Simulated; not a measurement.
# Al2B2O6, a composed functional: a self-consistent calculation at fixed positions

Program: an electronic-structure code (development build), plane waves with its own PAW datasets. The cell is disordered. It was generated, and needn't be a real material.

## Input

Lengths are in Å, energies in eV and positions fractional. Keys for the starting density, mixing and convergence are left out.

```yaml
crystal:
  lattice:
    - [4.064249, -0.31536, 0.981573]
    - [-0.064358, 4.384644, -0.211656]
    - [-0.053792, 0.547848, 4.667365]
  atoms:
    - { symbol: Al, position: [0.598724, 0.874363, 0.303271] }
    - { symbol: Al, position: [0.056756, 0.331113, 0.735838] }
    - { symbol: B, position: [0.434342, 0.553686, 0.975441] }
    - { symbol: B, position: [0.156625, 0.017302, 0.120911] }
    - { symbol: O, position: [0.301215, 0.876802, 0.742101] }
    - { symbol: O, position: [0.036313, 0.77015, 0.491391] }
    - { symbol: O, position: [0.476019, 0.36431, 0.351739] }
    - { symbol: O, position: [0.870988, 0.768592, 0.877806] }
    - { symbol: O, position: [0.556961, 0.23624, 0.699348] }
    - { symbol: O, position: [0.90475, 0.316838, 0.316347] }
kpoints:
  mp_grid: { grid: [5, 4, 4], shift: [0.5, 0.0, 0.5] }
magnetization:
  spin_polarized: false
scf:
  occupations: { method: fermi_dirac }
  lower_state_search: "off"
hamiltonian:
  pseudopotentials: { kind: paw }
  xc: { exchange: r2scan, correlation: pbe }
basis:
  ecutwfc: 500
```

## Result

- Free energy: -4783.1369 eV per cell, -478.3137 eV per atom (its zero depends on the PAW datasets)
- Energy extrapolated to zero smearing: -4783.0756 eV per cell
- Valence electrons: 48
- k-points at the start of the run: 40
- Spin: not polarised

Electrons near each atom are the smooth valence density's integral over a sphere (radii in Å: Al 1.40, B 1.15, O 0.95). The spheres may overlap, only waves up to 11 Å⁻¹ are summed, and the values aren't ionic charges.

| Atom | Electrons |
|---|---|
| Al 1 | 2.20 |
| Al 2 | 2.17 |
| B 3 | 2.44 |
| B 4 | 2.52 |
| O 5 | 5.64 |
| O 6 | 5.63 |
| O 7 | 5.61 |
| O 8 | 5.64 |
| O 9 | 5.64 |
| O 10 | 5.55 |

Long-wave Fourier components of the smooth valence density, as its integral over the cell times exp(-iG·r), in electrons:

| h k l | d, Å | Re | Im |
|---|---|---|---|
| 0 0 1 | 4.572 | -5.70 | 3.41 |
| 0 1 0 | 4.349 | 0.21 | 0.35 |
| 1 0 0 | 4.068 | 0.79 | -0.39 |
| 1 0 1 | 3.441 | 1.76 | -2.21 |
| 0 1 1 | 3.308 | -5.93 | 10.4 |
| 1 -1 0 | 3.163 | -1.55 | -13.0 |
| 0 1 -1 | 3.015 | 9.15 | -2.50 |
| 1 1 0 | 2.810 | 5.64 | 5.85 |
| 1 0 -1 | 2.752 | -1.79 | 4.54 |
| 1 -1 1 | 2.739 | 10.3 | 1.76 |
| 1 1 1 | 2.660 | -7.66 | -5.20 |
| 1 -1 -1 | 2.483 | -1.90 | 6.41 |
| 0 0 2 | 2.286 | -5.32 | 6.93 |
| 1 0 2 | 2.213 | 2.70 | 3.33 |

This state isn't known to be the ground state.
